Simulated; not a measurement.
# C4F2Rb4, a composed functional: a self-consistent calculation at fixed positions

Program: an electronic-structure code (development build), plane waves with its own PAW datasets. The cell is a slab in vacuum. It was generated, and needn't be a real material.

## Input

Lengths are in Å, energies in eV and positions fractional. Keys for the starting density, mixing and convergence are left out.

```yaml
crystal:
  lattice:
    - [5.244097, 0.0, 0.0]
    - [2.614892, -4.552301, 0.0]
    - [0.0, 0.0, 19.356005]
  atoms:
    - { symbol: C, position: [0.011996, 0.991478, 0.234643] }
    - { symbol: C, position: [0.005956, 0.01173, 0.496101] }
    - { symbol: C, position: [0.986349, 0.015217, 0.024431] }
    - { symbol: C, position: [0.998166, 0.027339, 0.293701] }
    - { symbol: F, position: [0.974058, 0.026729, 0.124505] }
    - { symbol: F, position: [0.970054, 0.012484, 0.398656] }
    - { symbol: Rb, position: [0.626559, 0.688317, 0.202244] }
    - { symbol: Rb, position: [0.681952, 0.636146, 0.469461] }
    - { symbol: Rb, position: [0.328547, 0.320967, 0.061376] }
    - { symbol: Rb, position: [0.312637, 0.330276, 0.320778] }
kpoints:
  mp_grid: { grid: [4, 4, 1], shift: [0.0, 0.5, 0.0] }
magnetization:
  spin_polarized: false
scf:
  occupations: { method: fermi_dirac }
  lower_state_search: "off"
hamiltonian:
  pseudopotentials: { kind: paw }
  xc: { exchange: r2scan, correlation: pbesol }
basis:
  ecutwfc: 500
```

## Result

- Free energy: -15755.4973 eV per cell, -1575.5497 eV per atom (its zero depends on the PAW datasets)
- Energy extrapolated to zero smearing: -15755.2538 eV per cell
- Valence electrons: 66
- k-points at the start of the run: 8
- Spin: not polarised

Electrons near each atom are the smooth valence density's integral over a sphere (radii in Å: C 1.06, F 0.96, Rb 1.40). The spheres may overlap, only waves up to 11 Å⁻¹ are summed, and the values aren't ionic charges.

| Atom | Electrons |
|---|---|
| C 1 | 4.44 |
| C 2 | 3.09 |
| C 3 | 3.06 |
| C 4 | 4.44 |
| F 5 | 6.62 |
| F 6 | 6.62 |
| Rb 7 | 7.47 |
| Rb 8 | 7.47 |
| Rb 9 | 7.46 |
| Rb 10 | 7.48 |

Long-wave Fourier components of the smooth valence density, as its integral over the cell times exp(-iG·r), in electrons:

| h k l | d, Å | Re | Im |
|---|---|---|---|
| 0 0 1 | 19.356 | -3.05 | -38.8 |
| 0 0 2 | 9.678 | 4.03 | -0.89 |
| 0 0 3 | 6.452 | -2.99 | -11.2 |
| 0 0 4 | 4.839 | 4.86 | -2.08 |
| 0 1 0 | 4.552 | 13.9 | -3.10 |
| 1 0 0 | 4.547 | 13.7 | 1.06 |
| 1 1 0 | 4.541 | 13.5 | -1.79 |
| 0 1 1 | 4.431 | -1.28 | -14.4 |
| 0 1 -1 | 4.431 | 2.85 | 2.91 |
| 1 0 1 | 4.427 | -2.22 | -14.0 |
| 1 0 -1 | 4.427 | -1.03 | 1.13 |
| 1 1 1 | 4.421 | -1.52 | -1.77 |
| 1 1 -1 | 4.421 | -0.62 | 13.8 |
| 0 1 2 | 4.119 | 1.56 | -1.85 |

This state isn't known to be the ground state.
